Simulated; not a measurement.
# Ag2Ca2, PBE with spin-orbit coupling: a self-consistent calculation at fixed positions

Program: an electronic-structure code (development build), plane waves with its own PAW datasets. The cell matches entry 2310023 of the Crystallography Open Database, at 0.967 times its volume per atom.

## Input

Lengths are in Å, energies in eV and positions fractional. Keys for the starting density, mixing and convergence are left out.

```yaml
crystal:
  lattice:
    - [2.01694443, 5.67512796, 0.0]
    - [2.01694443, -5.67512796, 0.0]
    - [0.0, 0.0, -4.59744686]
  atoms:
    - { symbol: Ag, position: [0.425, 0.575, 0.0] }
    - { symbol: Ag, position: [0.575, 0.425, 0.5] }
    - { symbol: Ca, position: [0.165, 0.835, 0.0] }
    - { symbol: Ca, position: [0.835, 0.165, 0.5] }
kpoints:
  mp_grid: { grid: [5, 5, 4], shift: [0.5, 0.5, 0.0] }
magnetization:
  noncollinear: true
  spin_orbit: true
scf:
  occupations: { method: gaussian, width: 0.171 }
hamiltonian:
  pseudopotentials: { kind: paw_fr }
  xc: pbe
basis:
  ecutwfc: 420
```

## Result

- Free energy: -18820.6948 eV per cell, -4705.1737 eV per atom (its zero depends on the PAW datasets)
- Energy extrapolated to zero smearing: -18820.6768 eV per cell
- Valence electrons: 58
- k-points at the start of the run: 27
- Spin: spinor wavefunctions, with every site's spin moment under 0.01 μB

Electrons near each atom are the smooth valence density's integral over a sphere (radii in Å: Ag 1.40, Ca 1.40). The spheres may overlap, only waves up to 11 Å⁻¹ are summed, and the values aren't ionic charges.

| Atom | Electrons |
|---|---|
| Ag 1 | 18.07 |
| Ag 2 | 18.07 |
| Ca 3 | 8.41 |
| Ca 4 | 8.41 |

Long-wave Fourier components of the smooth valence density, as its integral over the cell times exp(-iG·r), in electrons:

| h k l | d, Å | Re | Im |
|---|---|---|---|
| 1 -1 0 | 5.675 | 11.9 | 0.00 |
| 0 1 0 | 3.801 | -19.3 | 0.00 |
| 1 0 0 | 3.801 | -19.3 | 0.00 |
| 1 -1 1 | 3.572 | 0.00 | 11.8 |
| 1 -1 -1 | 3.572 | 0.00 | 11.8 |
| 0 1 1 | 2.929 | 0.00 | 20.7 |
| 0 1 -1 | 2.929 | 0.00 | 20.7 |
| 1 0 1 | 2.929 | 0.00 | -20.7 |
| 1 0 -1 | 2.929 | 0.00 | -20.7 |
| 2 -2 0 | 2.838 | -13.3 | 0.00 |
| 1 -2 0 | 2.760 | -14.0 | 0.00 |
| 2 -1 0 | 2.760 | -14.0 | 0.00 |
| 2 -2 1 | 2.415 | 0.00 | 27.4 |
| 2 -2 -1 | 2.415 | 0.00 | 27.4 |

This state isn't known to be the ground state.
